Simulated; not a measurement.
# Os4Se8, PBE: a self-consistent calculation at fixed positions

Program: an electronic-structure code (development build), plane waves with its own PAW datasets. The cell is a known structure type with other elements put in, at an estimated volume. It was generated, and needn't be a real material.

## Input

Lengths are in Å, energies in eV and positions fractional. Keys for the starting density, mixing and convergence are left out.

```yaml
crystal:
  lattice:
    - [5.96352047, 0.0, 0.0]
    - [0.0, 5.96352047, 0.0]
    - [0.0, 0.0, 5.96352047]
  atoms:
    - { symbol: Os, position: [0.0, 0.0, 0.0], spin: 2.0 }
    - { symbol: Os, position: [0.5, 0.0, 0.5], spin: 2.0 }
    - { symbol: Os, position: [0.5, 0.5, 0.0], spin: 2.0 }
    - { symbol: Os, position: [0.0, 0.5, 0.5], spin: 2.0 }
    - { symbol: Se, position: [0.38616, 0.38616, 0.38616] }
    - { symbol: Se, position: [0.11384, 0.61384, 0.88616] }
    - { symbol: Se, position: [0.88616, 0.11384, 0.61384] }
    - { symbol: Se, position: [0.61384, 0.88616, 0.11384] }
    - { symbol: Se, position: [0.61384, 0.61384, 0.61384] }
    - { symbol: Se, position: [0.88616, 0.38616, 0.11384] }
    - { symbol: Se, position: [0.11384, 0.88616, 0.38616] }
    - { symbol: Se, position: [0.38616, 0.11384, 0.88616] }
kpoints:
  mp_grid: { grid: [3, 3, 3], shift: [0.0, 0.0, 0.0] }
magnetization:
  spin_polarized: true
scf:
  occupations: { method: fermi_dirac }
hamiltonian:
  pseudopotentials: { kind: paw }
  xc: pbe
basis:
  ecutwfc: 420
```

## Result

- Free energy: -89292.3091 eV per cell, -7441.0258 eV per atom (its zero depends on the PAW datasets)
- Energy extrapolated to zero smearing: -89292.3034 eV per cell
- Valence electrons: 192
- k-points at the start of the run: 4
- Spin: collinear, with every site's spin moment under 0.01 μB

Electrons near each atom are the smooth valence density's integral over a sphere (radii in Å: Os 1.40, Se 1.40). The spheres may overlap, only waves up to 11 Å⁻¹ are summed, and the values aren't ionic charges.

| Atom | Electrons |
|---|---|
| Os 1 | 15.09 |
| Os 2 | 15.09 |
| Os 3 | 15.09 |
| Os 4 | 15.09 |
| Se 5 | 15.34 |
| Se 6 | 15.34 |
| Se 7 | 15.34 |
| Se 8 | 15.34 |
| Se 9 | 15.34 |
| Se 10 | 15.34 |
| Se 11 | 15.34 |
| Se 12 | 15.34 |

Long-wave Fourier components of the smooth valence density, as the integral over the cell of the density times exp(-iG·r), in electrons:

| h k l | d, Å | Re | Im |
|---|---|---|---|
| 1 1 1 | 3.443 | 1.09 | 0.00 |
| 1 1 -1 | 3.443 | 1.09 | 0.00 |
| 1 -1 1 | 3.443 | 1.09 | 0.00 |
| 1 -1 -1 | 3.443 | 1.09 | 0.00 |
| 0 0 2 | 2.982 | 48.3 | 0.00 |
| 0 2 0 | 2.982 | 48.3 | 0.00 |
| 2 0 0 | 2.982 | 48.3 | 0.00 |
| 0 2 1 | 2.667 | 51.7 | 0.00 |
| 0 2 -1 | 2.667 | -51.7 | 0.00 |
| 1 0 2 | 2.667 | 51.7 | 0.00 |
| 1 0 -2 | 2.667 | -51.7 | 0.00 |
| 2 1 0 | 2.667 | 51.7 | 0.00 |
| 2 -1 0 | 2.667 | -51.7 | 0.00 |
| 1 1 2 | 2.435 | -36.6 | 0.00 |

This state isn't known to be the ground state.
